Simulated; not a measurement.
# VTm, r2SCAN: a self-consistent calculation at fixed positions

Program: an electronic-structure code (development build), plane waves with its own PAW datasets. The system is an isolated atom, molecule or cluster in a periodic box.

## Input

Lengths are in Å, energies in eV and positions fractional. Keys for the starting density, mixing and convergence are left out.

```yaml
crystal:
  lattice:
    - [11.524636, 0.0, 0.0]
    - [0.0, 10.486611, 0.0]
    - [0.0, 0.0, 12.460165]
  atoms:
    - { symbol: V, position: [0.592532691, 0.447115306, 0.640066207], spin: 3.0 }
    - { symbol: Tm, position: [0.407467309, 0.552884694, 0.359933793], spin: 1.0 }
kpoints:
  mp_grid: { grid: [1, 1, 1], shift: [0.0, 0.0, 0.0] }
magnetization:
  spin_polarized: true
scf:
  occupations: { method: fermi_dirac }
hamiltonian:
  pseudopotentials: { kind: paw }
  xc: r2scan
basis:
  ecutwfc: 500
```

## Result

- Free energy: -15833.2029 eV per cell, -7916.6015 eV per atom (its zero depends on the PAW datasets)
- Energy extrapolated to zero smearing: -15833.1670 eV per cell
- Valence electrons: 36
- k-points at the start of the run: 1
- Spin: collinear
- Total spin moment of the cell: about 6.1 μB

Electrons near each atom are the smooth valence density's integral over a sphere (radii in Å: V 1.40, Tm 1.40). The spheres may overlap, only waves up to 11 Å⁻¹ are summed, and the values aren't ionic charges. The spin moments are the program's own, from other spheres that don't overlap.

| Atom | Electrons | Spin moment, μB |
|---|---|---|
| V 1 | 11.69 | 4.35 |
| Tm 2 | 20.71 | 1.14 |

Long-wave Fourier components of the smooth valence density, as its integral over the cell times exp(-iG·r), in electrons:

| h k l | d, Å | Re | Im |
|---|---|---|---|
| 0 0 1 | 12.460 | -22.2 | -7.44 |
| 1 0 0 | 11.525 | -29.0 | -5.27 |
| 0 1 0 | 10.487 | -32.5 | 3.11 |
| 1 0 1 | 8.461 | 3.75 | 9.26 |
| 1 0 -1 | 8.461 | 32.1 | -2.75 |
| 0 1 1 | 8.023 | 28.5 | 4.84 |
| 0 1 -1 | 8.023 | 11.8 | -8.67 |
| 1 1 0 | 7.756 | 32.2 | 2.27 |
| 1 -1 0 | 7.756 | 20.3 | 7.33 |
| 1 1 1 | 6.585 | -13.9 | -8.14 |
| 1 1 -1 | 6.585 | -26.1 | 5.31 |
| 1 -1 1 | 6.585 | 7.02 | -8.79 |
| 1 -1 -1 | 6.585 | -32.2 | -0.31 |
| 0 0 2 | 6.230 | -5.90 | 8.79 |

This state isn't known to be the ground state.
